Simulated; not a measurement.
# Hg3I6, a composed functional: a self-consistent calculation at fixed positions

Program: an electronic-structure code (development build), plane waves with its own PAW datasets. The cell is a known structure type with other elements put in, at an estimated volume. It was generated, and needn't be a real material. It carries a charge of +1 e.

## Input

Lengths are in Å, energies in eV and positions fractional. Keys for the starting density, mixing and convergence are left out.

```yaml
crystal:
  lattice:
    - [4.49974, 0.0, 0.0]
    - [-2.24987, 3.896891, 0.0]
    - [0.0, 0.0, 20.67392]
  atoms:
    - { symbol: Hg, position: [0.0, 0.0, 0.0] }
    - { symbol: Hg, position: [0.0, 0.0, 0.33333] }
    - { symbol: Hg, position: [0.66667, 0.33333, 0.66667] }
    - { symbol: I, position: [0.0, 0.0, 0.579] }
    - { symbol: I, position: [0.33333, 0.66667, 0.088] }
    - { symbol: I, position: [0.66667, 0.33333, 0.912] }
    - { symbol: I, position: [0.33333, 0.66667, 0.755] }
    - { symbol: I, position: [0.66667, 0.33333, 0.245] }
    - { symbol: I, position: [0.33333, 0.66667, 0.421] }
kpoints:
  mp_grid: { grid: [5, 5, 1], shift: [0.0, 0.0, 0.5] }
magnetization:
  spin_polarized: false
scf:
  occupations: { method: gaussian, width: 0.0209 }
  lower_state_search: "off"
hamiltonian:
  pseudopotentials: { kind: paw }
  xc:
    exchange: { pbe: { weight: 1.0, kappa: 0.503, mu: 0.1013 } }
    correlation: lyp
total_charge: 1
basis:
  ecutwfc: 420
```

## Result

- Free energy: -85152.6104 eV per cell, -9461.4012 eV per atom (its zero depends on the PAW datasets)
- Energy extrapolated to zero smearing: -85152.6074 eV per cell
- Valence electrons: 161
- k-points at the start of the run: 5
- Spin: not polarised

Electrons near each atom are the smooth valence density's integral over a sphere (radii in Å: Hg 1.40, I 1.40). The spheres may overlap, only waves up to 11 Å⁻¹ are summed, and the values aren't ionic charges.

| Atom | Electrons |
|---|---|
| Hg 1 | 18.30 |
| Hg 2 | 18.30 |
| Hg 3 | 18.30 |
| I 4 | 14.92 |
| I 5 | 14.91 |
| I 6 | 14.92 |
| I 7 | 14.91 |
| I 8 | 14.92 |
| I 9 | 14.92 |

Long-wave Fourier components of the smooth valence density, as the integral over the cell of the density times exp(-iG·r), in electrons:

| h k l | d, Å | Re | Im |
|---|---|---|---|
| 0 0 1 | 20.674 | 0.10 | 0.00 |
| 0 0 2 | 10.337 | -0.11 | 0.00 |
| 0 0 3 | 6.891 | 46.0 | 0.00 |
| 0 0 4 | 5.168 | -0.24 | 0.00 |
| 0 0 5 | 4.135 | 0.43 | 0.00 |
| 0 1 0 | 3.897 | 4.00 | -2.31 |
| 1 0 0 | 3.897 | 4.00 | 2.31 |
| 1 -1 0 | 3.897 | 4.00 | -2.31 |
| 0 1 1 | 3.829 | 1.21 | -13.3 |
| 0 1 -1 | 3.829 | -11.0 | 7.68 |
| 1 0 1 | 3.829 | -11.0 | -7.68 |
| 1 0 -1 | 3.829 | 1.21 | 13.3 |
| 1 -1 1 | 3.829 | 1.21 | -13.3 |
| 1 -1 -1 | 3.829 | -11.0 | 7.68 |

This state isn't known to be the ground state.
